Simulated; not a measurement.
# SbSe4Na3, PBE: a self-consistent calculation at fixed positions

Program: an electronic-structure code (development build), plane waves with its own PAW datasets. The cell is strained, with displaced atoms. It was generated, and needn't be a real material.

## Input

Lengths are in Å, energies in eV and positions fractional. Keys for the starting density, mixing and convergence are left out.

```yaml
crystal:
  lattice:
    - [-3.732449, 3.673789, 3.788888]
    - [3.792972, -3.502125, 3.677746]
    - [3.990173, 3.759848, -3.617223]
  atoms:
    - { symbol: Sb, position: [0.966468, 0.949212, 0.915525] }
    - { symbol: Se, position: [0.351584, 0.357864, 0.345952] }
    - { symbol: Se, position: [0.646216, 0.990929, 0.964454] }
    - { symbol: Se, position: [0.966821, 0.967109, 0.574149] }
    - { symbol: Se, position: [0.027895, 0.702954, 0.052347] }
    - { symbol: Na, position: [0.973156, 0.506877, 0.429302] }
    - { symbol: Na, position: [0.481906, 0.935967, 0.495967] }
    - { symbol: Na, position: [0.441599, 0.410872, 0.959143] }
kpoints:
  mp_grid: { grid: [4, 4, 3], shift: [0.0, 0.0, 0.5] }
magnetization:
  spin_polarized: false
scf:
  occupations: { method: fermi_dirac }
  lower_state_search: "off"
hamiltonian:
  pseudopotentials: { kind: paw }
  xc: pbe
basis:
  ecutwfc: 420
```

## Result

- Free energy: -32822.2891 eV per cell, -4102.7861 eV per atom (its zero depends on the PAW datasets)
- Energy extrapolated to zero smearing: -32822.2890 eV per cell
- Valence electrons: 106
- k-points at the start of the run: 26
- Spin: not polarised

Electrons near each atom are the smooth valence density's integral over a sphere (radii in Å: Sb 1.40, Se 1.40, Na 1.40). The spheres may overlap, only waves up to 11 Å⁻¹ are summed, and the values aren't ionic charges.

| Atom | Electrons |
|---|---|
| Sb 1 | 13.81 |
| Se 2 | 14.93 |
| Se 3 | 15.20 |
| Se 4 | 15.19 |
| Se 5 | 15.47 |
| Na 6 | 8.21 |
| Na 7 | 8.27 |
| Na 8 | 8.19 |

Long-wave Fourier components of the smooth valence density, as the integral over the cell of the density times exp(-iG·r), in electrons:

| h k l | d, Å | Re | Im |
|---|---|---|---|
| 0 0 1 | 5.554 | 9.76 | -2.18 |
| 0 1 0 | 5.418 | 19.2 | 9.21 |
| 1 0 0 | 5.383 | 15.1 | 0.44 |
| 1 0 -1 | 5.345 | 15.3 | 3.82 |
| 1 -1 0 | 5.193 | 18.3 | -2.47 |
| 0 1 -1 | 5.144 | 12.6 | -12.2 |
| 1 -1 -1 | 3.885 | 3.75 | -9.53 |
| 1 1 -1 | 3.730 | 1.92 | 8.82 |
| 1 -1 1 | 3.708 | -6.43 | 1.99 |
| 0 1 1 | 3.241 | -1.47 | 30.5 |
| 1 0 1 | 3.180 | -10.9 | 14.8 |
| 1 1 0 | 3.161 | -1.90 | 41.1 |
| 1 0 -2 | 3.157 | 4.11 | 25.4 |
| 0 1 -2 | 3.066 | 2.38 | 23.4 |

This state isn't known to be the ground state.
